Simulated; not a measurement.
# MnCa3O, r2SCAN: a self-consistent calculation at fixed positions

Program: an electronic-structure code (development build), plane waves with its own PAW datasets. The cell is a known structure type with other elements put in, at an estimated volume. It was generated, and needn't be a real material.

## Input

Lengths are in Å, energies in eV and positions fractional. Keys for the starting density, mixing and convergence are left out.

```yaml
crystal:
  lattice:
    - [4.69298161, 0.0, 0.0]
    - [0.0, 4.69298161, 0.0]
    - [0.0, 0.0, 4.69298161]
  atoms:
    - { symbol: Mn, position: [0.5, 0.5, 0.5] }
    - { symbol: Ca, position: [0.5, 0.0, 0.0] }
    - { symbol: Ca, position: [0.0, 0.5, 0.0] }
    - { symbol: Ca, position: [0.0, 0.0, 0.5] }
    - { symbol: O, position: [0.0, 0.0, 0.0] }
kpoints:
  mp_grid: { grid: [4, 4, 4], shift: [0.0, 0.0, 0.0] }
magnetization:
  spin_polarized: false
scf:
  occupations: { method: fermi_dirac }
  lower_state_search: "off"
hamiltonian:
  pseudopotentials: { kind: paw }
  xc: r2scan
basis:
  ecutwfc: 500
```

## Result

- Free energy: -9937.5079 eV per cell, -1987.5016 eV per atom (its zero depends on the PAW datasets)
- Energy extrapolated to zero smearing: -9937.4025 eV per cell
- Valence electrons: 51
- k-points at the start of the run: 10
- Spin: not polarised

Electrons near each atom are the smooth valence density's integral over a sphere (radii in Å: Mn 1.40, Ca 1.40, O 0.95). The spheres may overlap, only waves up to 11 Å⁻¹ are summed, and the values aren't ionic charges.

| Atom | Electrons |
|---|---|
| Mn 1 | 14.09 |
| Ca 2 | 8.58 |
| Ca 3 | 8.58 |
| Ca 4 | 8.58 |
| O 5 | 5.74 |

Long-wave Fourier components of the smooth valence density, as its integral over the cell times exp(-iG·r), in electrons:

| h k l | d, Å | Re | Im |
|---|---|---|---|
| 0 0 1 | 4.693 | 0.12 | 0.00 |
| 0 1 0 | 4.693 | 0.12 | 0.00 |
| 1 0 0 | 4.693 | 0.12 | 0.00 |
| 0 1 1 | 3.318 | 9.77 | 0.00 |
| 0 1 -1 | 3.318 | 9.77 | 0.00 |
| 1 0 1 | 3.318 | 9.77 | 0.00 |
| 1 0 -1 | 3.318 | 9.77 | 0.00 |
| 1 1 0 | 3.318 | 9.77 | 0.00 |
| 1 -1 0 | 3.318 | 9.77 | 0.00 |
| 1 1 1 | 2.709 | -20.7 | 0.00 |
| 1 1 -1 | 2.709 | -20.7 | 0.00 |
| 1 -1 1 | 2.709 | -20.7 | 0.00 |
| 1 -1 -1 | 2.709 | -20.7 | 0.00 |
| 0 0 2 | 2.346 | 25.9 | 0.00 |

This state isn't known to be the ground state.
